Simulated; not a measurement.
# Mo2P2O10Li2PtGa, PBE: a self-consistent calculation at fixed positions

Program: an electronic-structure code (development build), plane waves with its own PAW datasets. The cell is a stack of two films. It was generated, and needn't be a real material.

## Input

Lengths are in Å, energies in eV and positions fractional. Keys for the starting density, mixing and convergence are left out.

```yaml
crystal:
  lattice:
    - [4.785564, -0.178388, -0.219122]
    - [0.280385, -5.784338, -0.07031]
    - [-0.426966, 0.110201, 9.181263]
  atoms:
    - { symbol: Mo, position: [0.633835, 0.365553, 0.594911] }
    - { symbol: Mo, position: [0.894501, 0.648062, 0.240851] }
    - { symbol: P, position: [0.661391, 0.139935, 0.085763] }
    - { symbol: P, position: [0.122555, 0.146975, 0.436795] }
    - { symbol: O, position: [0.689553, 0.586702, 0.433744] }
    - { symbol: O, position: [0.111452, 0.697845, 0.082012] }
    - { symbol: O, position: [0.296826, 0.575634, 0.654261] }
    - { symbol: O, position: [0.101849, 0.308023, 0.299827] }
    - { symbol: O, position: [0.635817, 0.416201, 0.143842] }
    - { symbol: O, position: [0.409062, 0.111405, 0.496943] }
    - { symbol: O, position: [0.393631, 0.058097, 0.047437] }
    - { symbol: O, position: [0.055107, 0.874786, 0.39422] }
    - { symbol: O, position: [0.66702, 0.927919, 0.209378] }
    - { symbol: O, position: [0.907995, 0.149745, 0.555294] }
    - { symbol: Li, position: [0.903433, 0.095116, 0.846229] }
    - { symbol: Li, position: [0.400214, 0.348423, 0.842749] }
    - { symbol: Pt, position: [0.905418, 0.593019, 0.845051] }
    - { symbol: Ga, position: [0.403886, 0.84342, 0.844926] }
kpoints:
  mp_grid: { grid: [4, 3, 2], shift: [0.5, 0.0, 0.0] }
magnetization:
  spin_polarized: false
scf:
  occupations: { method: fermi_dirac }
  lower_state_search: "off"
hamiltonian:
  pseudopotentials: { kind: paw }
  xc: pbe
basis:
  ecutwfc: 420
```

## Result

- Free energy: -33807.2984 eV per cell, -1878.1832 eV per atom (its zero depends on the PAW datasets)
- Energy extrapolated to zero smearing: -33807.1996 eV per cell
- Valence electrons: 135
- k-points at the start of the run: 12
- Spin: not polarised

Electrons near each atom are the smooth valence density's integral over a sphere (radii in Å: Mo 1.40, P 1.39, O 0.95, Li 1.40, Pt 1.40, Ga 1.40). The spheres may overlap, only waves up to 11 Å⁻¹ are summed, and the values aren't ionic charges.

| Atom | Electrons |
|---|---|
| Mo 1 | 13.03 |
| Mo 2 | 12.93 |
| P 3 | 7.81 |
| P 4 | 9.41 |
| O 5 | 5.52 |
| O 6 | 5.51 |
| O 7 | 5.48 |
| O 8 | 5.80 |
| O 9 | 5.75 |
| O 10 | 6.01 |
| O 11 | 5.98 |
| O 12 | 5.78 |
| O 13 | 5.79 |
| O 14 | 5.99 |
| Li 15 | 2.66 |
| Li 16 | 2.80 |
| Pt 17 | 16.78 |
| Ga 18 | 11.76 |

Long-wave Fourier components of the smooth valence density, as its integral over the cell times exp(-iG·r), in electrons:

| h k l | d, Å | Re | Im |
|---|---|---|---|
| 0 0 1 | 9.151 | -1.21 | -0.43 |
| 0 1 0 | 5.769 | -12.7 | 8.93 |
| 0 1 -1 | 4.921 | 2.26 | 26.1 |
| 0 1 1 | 4.840 | 0.73 | 11.0 |
| 1 0 0 | 4.756 | 4.33 | 13.5 |
| 0 0 2 | 4.575 | -4.53 | 4.92 |
| 1 0 -1 | 4.386 | -7.48 | 8.36 |
| 1 0 1 | 4.072 | 5.61 | -12.8 |
| 1 1 0 | 3.831 | -9.56 | -4.49 |
| 1 1 -1 | 3.647 | -23.7 | -7.04 |
| 0 1 -2 | 3.618 | 32.0 | -21.1 |
| 0 1 2 | 3.553 | -4.59 | -13.0 |
| 1 -1 0 | 3.527 | -12.8 | -27.7 |
| 1 0 -2 | 3.458 | -17.4 | -21.4 |

This state isn't known to be the ground state.
